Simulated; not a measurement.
# Ca2H2Br2, PBEsol with spin-orbit coupling: a self-consistent calculation at fixed positions

Program: an electronic-structure code (development build), plane waves with its own PAW datasets. The cell is strained, with displaced atoms. It was generated, and needn't be a real material.

## Input

Lengths are in Å, energies in eV and positions fractional. Keys for the starting density, mixing and convergence are left out.

```yaml
crystal:
  lattice:
    - [3.803907, 0.019409, -0.142902]
    - [0.019409, 3.873991, 0.028577]
    - [-0.293027, 0.058599, 7.950656]
  atoms:
    - { symbol: Ca, position: [0.999719, 0.493004, 0.147204] }
    - { symbol: Ca, position: [0.510796, 0.003212, 0.862064] }
    - { symbol: H, position: [0.013502, 0.004176, 0.998615] }
    - { symbol: H, position: [0.510623, 0.4879, 0.99235] }
    - { symbol: Br, position: [0.009336, 0.479112, 0.666513] }
    - { symbol: Br, position: [0.50256, 0.985241, 0.322871] }
kpoints:
  mp_grid: { grid: [5, 5, 3], shift: [0.0, 0.5, 0.0] }
magnetization:
  noncollinear: true
  spin_orbit: true
scf:
  occupations: { method: methfessel_paxton, width: 0.1796 }
hamiltonian:
  pseudopotentials: { kind: paw_fr }
  xc: pbesol
basis:
  ecutwfc: 420
```

## Result

- Free energy: -9100.4129 eV per cell, -1516.7355 eV per atom (its zero depends on the PAW datasets)
- Energy extrapolated to zero smearing: -9100.4129 eV per cell
- Valence electrons: 36
- k-points at the start of the run: 38
- Spin: spinor wavefunctions, with every site's spin moment under 0.01 μB

Electrons near each atom are the smooth valence density's integral over a sphere (radii in Å: Ca 1.40, H 0.66, Br 1.40). The spheres may overlap, only waves up to 11 Å⁻¹ are summed, and the values aren't ionic charges.

| Atom | Electrons |
|---|---|
| Ca 1 | 8.47 |
| Ca 2 | 8.49 |
| H 3 | 0.68 |
| H 4 | 0.68 |
| Br 5 | 6.07 |
| Br 6 | 6.09 |

Long-wave Fourier components of the smooth valence density, as its integral over the cell times exp(-iG·r), in electrons:

| h k l | d, Å | Re | Im |
|---|---|---|---|
| 0 0 1 | 7.933 | 7.24 | -0.44 |
| 0 0 2 | 3.967 | -5.84 | -0.07 |
| 0 1 0 | 3.873 | 0.02 | -0.70 |
| 1 0 0 | 3.796 | 0.01 | 0.26 |
| 1 0 -1 | 3.528 | -0.43 | 3.64 |
| 0 1 1 | 3.502 | 1.13 | 3.01 |
| 0 1 -1 | 3.460 | -0.11 | -3.53 |
| 1 0 1 | 3.329 | -0.55 | -3.05 |
| 1 0 -2 | 2.850 | 0.20 | 14.8 |
| 0 1 2 | 2.793 | -0.25 | 14.3 |
| 0 1 -2 | 2.750 | 0.88 | -14.0 |
| 1 1 0 | 2.726 | -13.4 | -0.21 |
| 1 -1 0 | 2.696 | -13.2 | 0.98 |
| 1 0 2 | 2.646 | -0.80 | -13.4 |

This state isn't known to be the ground state.
